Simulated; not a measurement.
# O7Ba2Cu3Pr, PBE: a self-consistent calculation at fixed positions

Program: an electronic-structure code (development build), plane waves with its own PAW datasets. The cell is strained, with displaced atoms. It was generated, and needn't be a real material.

## Input

Lengths are in Å, energies in eV and positions fractional. Keys for the starting density, mixing and convergence are left out.

```yaml
crystal:
  lattice:
    - [3.849228, 0.069274, -0.045108]
    - [0.070448, 3.878101, -0.061264]
    - [-0.136826, -0.182736, 11.564053]
  atoms:
    - { symbol: O, position: [0.023971, 0.99654, 0.167321] }
    - { symbol: O, position: [0.994759, 0.0161, 0.83744] }
    - { symbol: O, position: [0.509796, 0.979051, 0.368781] }
    - { symbol: O, position: [0.516249, 0.986202, 0.624778] }
    - { symbol: Ba, position: [0.498912, 0.495003, 0.19146] }
    - { symbol: Ba, position: [0.493571, 0.466422, 0.808346] }
    - { symbol: Cu, position: [0.993209, 0.020099, 0.99519] }
    - { symbol: O, position: [0.017431, 0.51216, 0.004501] }
    - { symbol: Pr, position: [0.491507, 0.492652, 0.494863] }
    - { symbol: O, position: [0.976354, 0.524925, 0.365905] }
    - { symbol: O, position: [0.977211, 0.504384, 0.630952] }
    - { symbol: Cu, position: [0.995012, 0.008362, 0.347119] }
    - { symbol: Cu, position: [0.987531, 0.981352, 0.651785] }
kpoints:
  mp_grid: { grid: [5, 5, 2], shift: [0.5, 0.5, 0.0] }
magnetization:
  spin_polarized: false
scf:
  occupations: { method: fermi_dirac }
  lower_state_search: "off"
hamiltonian:
  pseudopotentials: { kind: paw }
  xc: pbe
basis:
  ecutwfc: 420
```

## Result

- Free energy: -42686.3926 eV per cell, -3283.5687 eV per atom (its zero depends on the PAW datasets)
- Energy extrapolated to zero smearing: -42686.1738 eV per cell
- Valence electrons: 132
- k-points at the start of the run: 26
- Spin: not polarised

Electrons near each atom are the smooth valence density's integral over a sphere (radii in Å: O 0.95, Ba 1.40, Cu 1.40, Pr 1.40). The spheres may overlap, only waves up to 11 Å⁻¹ are summed, and the values aren't ionic charges.

| Atom | Electrons |
|---|---|
| O 1 | 5.62 |
| O 2 | 5.67 |
| O 3 | 5.69 |
| O 4 | 5.70 |
| Ba 5 | 7.45 |
| Ba 6 | 7.45 |
| Cu 7 | 19.20 |
| O 8 | 5.59 |
| Pr 9 | 10.46 |
| O 10 | 5.69 |
| O 11 | 5.68 |
| Cu 12 | 19.32 |
| Cu 13 | 19.36 |

Long-wave Fourier components of the smooth valence density, as the integral over the cell of the density times exp(-iG·r), in electrons:

| h k l | d, Å | Re | Im |
|---|---|---|---|
| 0 0 1 | 11.557 | -12.5 | -0.41 |
| 0 0 2 | 5.779 | 3.50 | 1.36 |
| 0 1 0 | 3.875 | 34.9 | -0.53 |
| 0 0 3 | 3.853 | 40.3 | 1.75 |
| 1 0 0 | 3.847 | 45.2 | 2.92 |
| 0 1 -1 | 3.709 | 1.28 | -4.44 |
| 1 0 -1 | 3.675 | 13.1 | -2.95 |
| 0 1 1 | 3.640 | 0.97 | -3.19 |
| 1 0 1 | 3.625 | 10.2 | -1.86 |
| 0 1 -2 | 3.265 | -7.09 | -2.36 |
| 1 0 -2 | 3.236 | 4.04 | -0.86 |
| 0 1 2 | 3.173 | -1.64 | -0.39 |
| 1 0 2 | 3.169 | 4.21 | -0.09 |
| 0 0 4 | 2.889 | -19.7 | 0.87 |

This state isn't known to be the ground state. Spin polarisation was switched off, and a magnetic state may lie much lower.
